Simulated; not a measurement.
# Hf6Ir2, PBE with spin-orbit coupling: a self-consistent calculation at fixed positions

Program: an electronic-structure code (development build), plane waves with its own PAW datasets. The cell is a known structure type with other elements put in, at an estimated volume. It was generated, and needn't be a real material.

## Input

Lengths are in Å, energies in eV and positions fractional. Keys for the starting density, mixing and convergence are left out.

```yaml
crystal:
  lattice:
    - [3.294235, 0.0, 0.0]
    - [1.647118, -5.202522, 0.0]
    - [0.0, 0.0, -8.740388]
  atoms:
    - { symbol: Hf, position: [0.0778, 0.8444, 0.75] }
    - { symbol: Hf, position: [0.9222, 0.1556, 0.25] }
    - { symbol: Hf, position: [0.3678, 0.2644, 0.9467] }
    - { symbol: Hf, position: [0.6322, 0.7356, 0.4467] }
    - { symbol: Hf, position: [0.6322, 0.7356, 0.0533] }
    - { symbol: Hf, position: [0.3678, 0.2644, 0.5533] }
    - { symbol: Ir, position: [0.778, 0.444, 0.75] }
    - { symbol: Ir, position: [0.222, 0.556, 0.25] }
kpoints:
  mp_grid: { grid: [6, 4, 2], shift: [0.5, 0.0, 0.5] }
magnetization:
  noncollinear: true
  spin_orbit: true
scf:
  occupations: { method: fermi_dirac, width: 0.0242 }
hamiltonian:
  pseudopotentials: { kind: paw_fr }
  xc: pbe
basis:
  ecutwfc: 420
```

## Result

- Free energy: -118377.1481 eV per cell, -14797.1435 eV per atom (its zero depends on the PAW datasets)
- Energy extrapolated to zero smearing: -118377.1380 eV per cell
- Valence electrons: 190
- k-points at the start of the run: 12
- Spin: spinor wavefunctions, with every site's spin moment under 0.01 μB

Electrons near each atom are the smooth valence density's integral over a sphere (radii in Å: Hf 1.40, Ir 1.40). The spheres may overlap, only waves up to 11 Å⁻¹ are summed, and the values aren't ionic charges.

| Atom | Electrons |
|---|---|
| Hf 1 | 24.12 |
| Hf 2 | 24.12 |
| Hf 3 | 24.29 |
| Hf 4 | 24.29 |
| Hf 5 | 24.29 |
| Hf 6 | 24.29 |
| Ir 7 | 16.50 |
| Ir 8 | 16.50 |

Long-wave Fourier components of the smooth valence density, as its integral over the cell times exp(-iG·r), in electrons:

| h k l | d, Å | Re | Im |
|---|---|---|---|
| 0 1 0 | 5.202 | -9.54 | 0.00 |
| 0 1 1 | 4.471 | 1.72 | 0.00 |
| 0 1 -1 | 4.471 | -1.72 | 0.00 |
| 0 0 2 | 4.370 | -2.13 | 0.00 |
| 0 1 2 | 3.346 | -5.40 | 0.00 |
| 0 1 -2 | 3.346 | -5.40 | 0.00 |
| 1 0 0 | 3.141 | -13.1 | 0.00 |
| 1 1 0 | 3.141 | -13.1 | 0.00 |
| 1 0 1 | 2.956 | 13.5 | 0.00 |
| 1 0 -1 | 2.956 | -13.5 | 0.00 |
| 1 1 1 | 2.956 | -13.5 | 0.00 |
| 1 1 -1 | 2.956 | 13.5 | 0.00 |
| 0 2 0 | 2.601 | -60.5 | 0.00 |
| 1 0 2 | 2.550 | -62.6 | 0.00 |

This state isn't known to be the ground state.
